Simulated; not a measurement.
# Sb2Na2Ti2O, PBE: a self-consistent calculation at fixed positions

Program: an electronic-structure code (development build), plane waves with its own PAW datasets. The cell is strained, with displaced atoms. It was generated, and needn't be a real material.

## Input

Lengths are in Å, energies in eV and positions fractional. Keys for the starting density, mixing and convergence are left out.

```yaml
crystal:
  lattice:
    - [-0.009701, 4.233762, -0.02047]
    - [4.218981, -0.009701, -0.056438]
    - [2.217159, 2.152842, -8.298324]
  atoms:
    - { symbol: Sb, position: [0.120908, 0.117911, 0.754011] }
    - { symbol: Sb, position: [0.883752, 0.87978, 0.239163] }
    - { symbol: Na, position: [0.313474, 0.318265, 0.360846] }
    - { symbol: Na, position: [0.68151, 0.682213, 0.634441] }
    - { symbol: Ti, position: [0.49117, 0.007631, 0.004242] }
    - { symbol: Ti, position: [0.000436, 0.503404, 0.005894] }
    - { symbol: O, position: [0.497478, 0.495837, 0.999496] }
kpoints:
  mp_grid: { grid: [5, 5, 2], shift: [0.0, 0.5, 0.5] }
magnetization:
  spin_polarized: false
scf:
  occupations: { method: fermi_dirac, width: 0.0354 }
  lower_state_search: "off"
hamiltonian:
  pseudopotentials: { kind: paw }
  xc: pbe
basis:
  ecutwfc: 420
```

## Result

- Free energy: -21513.6014 eV per cell, -3073.3716 eV per atom (its zero depends on the PAW datasets)
- Energy extrapolated to zero smearing: -21513.5918 eV per cell
- Valence electrons: 78
- k-points at the start of the run: 25
- Spin: not polarised

Electrons near each atom are the smooth valence density's integral over a sphere (radii in Å: Sb 1.40, Na 1.40, Ti 1.40, O 0.95). The spheres may overlap, only waves up to 11 Å⁻¹ are summed, and the values aren't ionic charges.

| Atom | Electrons |
|---|---|
| Sb 1 | 13.23 |
| Sb 2 | 13.29 |
| Na 3 | 8.28 |
| Na 4 | 8.28 |
| Ti 5 | 10.95 |
| Ti 6 | 10.94 |
| O 7 | 5.67 |

Long-wave Fourier components of the smooth valence density, as its integral over the cell times exp(-iG·r), in electrons:

| h k l | d, Å | Re | Im |
|---|---|---|---|
| 0 0 1 | 8.257 | 18.1 | -0.81 |
| 0 0 2 | 4.129 | -1.46 | -2.13 |
| 0 1 1 | 4.113 | 4.57 | 0.07 |
| 1 0 1 | 4.111 | 4.36 | -0.82 |
| 1 0 0 | 4.091 | 5.27 | -0.94 |
| 0 1 0 | 4.060 | 4.96 | -0.23 |
| 0 1 2 | 3.393 | -4.42 | -0.49 |
| 1 0 2 | 3.372 | -4.41 | -0.51 |
| 1 0 -1 | 3.340 | -3.87 | 0.03 |
| 0 1 -1 | 3.305 | -3.81 | -0.43 |
| 1 -1 0 | 2.995 | 21.1 | -1.11 |
| 1 1 1 | 2.981 | 21.0 | 1.42 |
| 1 1 2 | 2.827 | -17.5 | 0.85 |
| 1 -1 -1 | 2.827 | -17.2 | -1.40 |

This state isn't known to be the ground state.
